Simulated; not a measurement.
# Mo2Te2Re2, a composed functional: a self-consistent calculation at fixed positions

Program: an electronic-structure code (development build), plane waves with its own PAW datasets. The cell is a known structure type with other elements put in, then strained and with its atoms displaced. It was generated, and needn't be a real material.

## Input

Lengths are in Å, energies in eV and positions fractional. Keys for the starting density, mixing and convergence are left out.

```yaml
crystal:
  lattice:
    - [5.205341, -0.006827, -0.001629]
    - [-0.006578, 5.016113, 0.001827]
    - [-0.002747, 0.003199, 8.787376]
  atoms:
    - { symbol: Mo, position: [0.008317, 0.004769, 0.534118] }
    - { symbol: Mo, position: [0.490509, 0.497023, 0.464645] }
    - { symbol: Te, position: [0.038443, 0.004588, 0.023502] }
    - { symbol: Te, position: [0.511053, 0.510957, 0.988865] }
    - { symbol: Re, position: [0.028297, 0.537374, 0.296907] }
    - { symbol: Re, position: [0.515931, 0.997469, 0.719778] }
kpoints:
  mp_grid: { grid: [2, 3, 1], shift: [0, 0, 0] }
magnetization:
  spin_polarized: false
scf:
  occupations: { method: fermi_dirac, width: 0.0172 }
hamiltonian:
  pseudopotentials: { kind: paw }
  xc: { exchange: pbe, correlation: pbe, exx: { coeff: 0.062 } }
basis:
  ecutwfc: 420
```

## Result

The hybrid ran on the mesh above. Its free energy and density were then corrected to a 4×4×2 mesh, by adding the change that a PBE run showed between the two meshes.

- Free energy: -45592.7908 eV per cell, -7598.7985 eV per atom (its zero depends on the PAW datasets)
- Valence electrons: 90
- k-points at the start of the run: 4
- Spin: not polarised

Electrons near each atom are the smooth valence density's integral over a sphere (radii in Å: Mo 1.40, Te 1.40, Re 1.40). The spheres may overlap, only waves up to 11 Å⁻¹ are summed, and the values aren't ionic charges.

| Atom | Electrons |
|---|---|
| Mo 1 | 11.91 |
| Mo 2 | 11.94 |
| Te 3 | 13.80 |
| Te 4 | 13.79 |
| Re 5 | 12.97 |
| Re 6 | 12.91 |

Long-wave Fourier components of the smooth valence density, as its integral over the cell times exp(-iG·r), in electrons:

| h k l | d, Å | Re | Im |
|---|---|---|---|
| 0 0 1 | 8.787 | -2.38 | -0.89 |
| 1 0 0 | 5.205 | -0.46 | -4.41 |
| 0 1 0 | 5.016 | 0.34 | 2.94 |
| 1 0 -1 | 4.480 | 1.97 | 18.9 |
| 1 0 1 | 4.477 | -5.05 | -20.0 |
| 0 0 2 | 4.394 | 22.7 | 0.36 |
| 0 1 1 | 4.358 | 3.11 | 22.8 |
| 0 1 -1 | 4.355 | -1.24 | -22.5 |
| 1 -1 0 | 3.617 | 19.9 | -1.52 |
| 1 1 0 | 3.607 | 20.4 | 0.36 |
| 1 0 -2 | 3.359 | -0.09 | 0.78 |
| 1 0 2 | 3.357 | 0.99 | -4.75 |
| 1 -1 -1 | 3.346 | 9.78 | -1.35 |
| 1 -1 1 | 3.343 | 6.40 | -3.35 |

This state isn't known to be the ground state.
